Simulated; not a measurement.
# RuFe2Ga, PBE: a self-consistent calculation at fixed positions

Program: an electronic-structure code (development build), plane waves with its own PAW datasets. The cell is a known structure type with other elements put in, then strained and with its atoms displaced. It was generated, and needn't be a real material.

## Input

Lengths are in Å, energies in eV and positions fractional. Keys for the starting density, mixing and convergence are left out.

```yaml
crystal:
  lattice:
    - [0.063768, 2.856867, 2.758472]
    - [2.754451, 0.013398, 2.808842]
    - [2.790833, 2.943619, -0.022984]
  atoms:
    - { symbol: Ru, position: [0.984644, 0.046544, 0.974914] }
    - { symbol: Fe, position: [0.265782, 0.252237, 0.234055] }
    - { symbol: Fe, position: [0.69106, 0.798123, 0.742506] }
    - { symbol: Ga, position: [0.544585, 0.499911, 0.496167] }
kpoints:
  mp_grid: { grid: [6, 6, 6], shift: [0.5, 0.0, 0.5] }
magnetization:
  spin_polarized: false
scf:
  occupations: { method: fermi_dirac }
  lower_state_search: "off"
hamiltonian:
  pseudopotentials: { kind: paw }
  xc: pbe
basis:
  ecutwfc: 420
```

## Result

- Free energy: -18620.9036 eV per cell, -4655.2259 eV per atom (its zero depends on the PAW datasets)
- Energy extrapolated to zero smearing: -18620.7948 eV per cell
- Valence electrons: 61
- k-points at the start of the run: 108
- Spin: not polarised

Electrons near each atom are the smooth valence density's integral over a sphere (radii in Å: Ru 1.40, Fe 1.40, Ga 1.40). The spheres may overlap, only waves up to 11 Å⁻¹ are summed, and the values aren't ionic charges.

| Atom | Electrons |
|---|---|
| Ru 1 | 15.76 |
| Fe 2 | 16.54 |
| Fe 3 | 16.59 |
| Ga 4 | 12.93 |

Long-wave Fourier components of the smooth valence density, as its integral over the cell times exp(-iG·r), in electrons:

| h k l | d, Å | Re | Im |
|---|---|---|---|
| 0 0 1 | 3.296 | 1.40 | 1.46 |
| 1 1 1 | 3.263 | 2.70 | 2.10 |
| 0 1 0 | 3.241 | 3.81 | -3.53 |
| 1 0 0 | 3.166 | -4.41 | 2.84 |
| 1 0 1 | 2.891 | -3.87 | -4.52 |
| 1 1 0 | 2.794 | -4.68 | -3.70 |
| 0 1 1 | 2.739 | -3.95 | 0.83 |
| 0 1 -1 | 2.036 | 28.8 | -6.63 |
| 1 1 2 | 2.025 | 29.4 | 1.21 |
| 2 1 1 | 1.984 | 27.1 | -0.23 |
| 1 2 1 | 1.967 | 28.2 | -5.27 |
| 1 -1 0 | 1.954 | 26.1 | 4.61 |
| 1 0 -1 | 1.946 | 27.6 | -1.38 |
| 1 0 2 | 1.758 | 0.63 | 3.99 |

This state isn't known to be the ground state.
